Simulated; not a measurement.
# I2Gd2O2, r2SCAN0: a self-consistent calculation at fixed positions

Program: an electronic-structure code (development build), plane waves with its own PAW datasets. The cell is a known structure type with other elements put in, at an estimated volume. It was generated, and needn't be a real material.

## Input

Lengths are in Å, energies in eV and positions fractional. Keys for the starting density, mixing and convergence are left out.

```yaml
crystal:
  lattice:
    - [3.978009, 0.0, 0.0]
    - [0.0, 3.978009, 0.0]
    - [0.0, 0.0, 9.128296]
  atoms:
    - { symbol: I, position: [0.25, 0.25, 0.649], spin: 0.0 }
    - { symbol: I, position: [0.75, 0.75, 0.351], spin: 0.0 }
    - { symbol: Gd, position: [0.25, 0.25, 0.206], spin: 7.0 }
    - { symbol: Gd, position: [0.75, 0.75, 0.794], spin: 7.0 }
    - { symbol: O, position: [0.75, 0.25, 0.0], spin: 0.0 }
    - { symbol: O, position: [0.25, 0.75, 0.0], spin: 0.0 }
kpoints:
  mp_grid: { grid: [5, 5, 2], shift: [0, 0, 0] }
magnetization:
  spin_polarized: true
scf:
  occupations: { method: fermi_dirac }
hamiltonian:
  pseudopotentials: { kind: paw }
  xc: r2scan0
basis:
  ecutwfc: 500
```

## Result

- Free energy: -34885.3176 eV per cell, -5814.2196 eV per atom (its zero depends on the PAW datasets)
- Energy extrapolated to zero smearing: -34885.3148 eV per cell
- Valence electrons: 82
- k-points at the start of the run: 12
- Spin: collinear
- Total spin moment of the cell: about 13.9 μB

Electrons near each atom are the smooth valence density's integral over a sphere (radii in Å: I 1.40, Gd 1.40, O 0.95). The spheres may overlap, only waves up to 11 Å⁻¹ are summed, and the values aren't ionic charges. The spin moments are the program's own, from other spheres that don't overlap.

| Atom | Electrons | Spin moment, μB |
|---|---|---|
| I 1 | 15.25 | -0.02 |
| I 2 | 15.25 | -0.02 |
| Gd 3 | 15.44 | 7.09 |
| Gd 4 | 15.44 | 7.09 |
| O 5 | 5.47 | -0.34 |
| O 6 | 5.47 | -0.34 |

Long-wave Fourier components of the smooth valence density, as its integral over the cell times exp(-iG·r), in electrons:

| h k l | d, Å | Re | Im |
|---|---|---|---|
| 0 0 1 | 9.128 | 2.28 | 0.00 |
| 0 0 2 | 4.564 | -19.6 | 0.00 |
| 0 1 1 | 3.647 | -3.99 | 0.00 |
| 0 1 -1 | 3.647 | 3.99 | 0.00 |
| 1 0 1 | 3.647 | -3.99 | 0.00 |
| 1 0 -1 | 3.647 | 3.99 | 0.00 |
| 0 0 3 | 3.043 | 13.3 | 0.00 |
| 0 1 2 | 2.999 | -30.2 | 0.00 |
| 0 1 -2 | 2.999 | 30.2 | 0.00 |
| 1 0 2 | 2.999 | -30.2 | 0.00 |
| 1 0 -2 | 2.999 | 30.2 | 0.00 |
| 1 1 0 | 2.813 | -29.9 | 0.00 |
| 1 -1 0 | 2.813 | 30.0 | 0.00 |
| 1 1 1 | 2.688 | 14.1 | 0.00 |

This state isn't known to be the ground state.
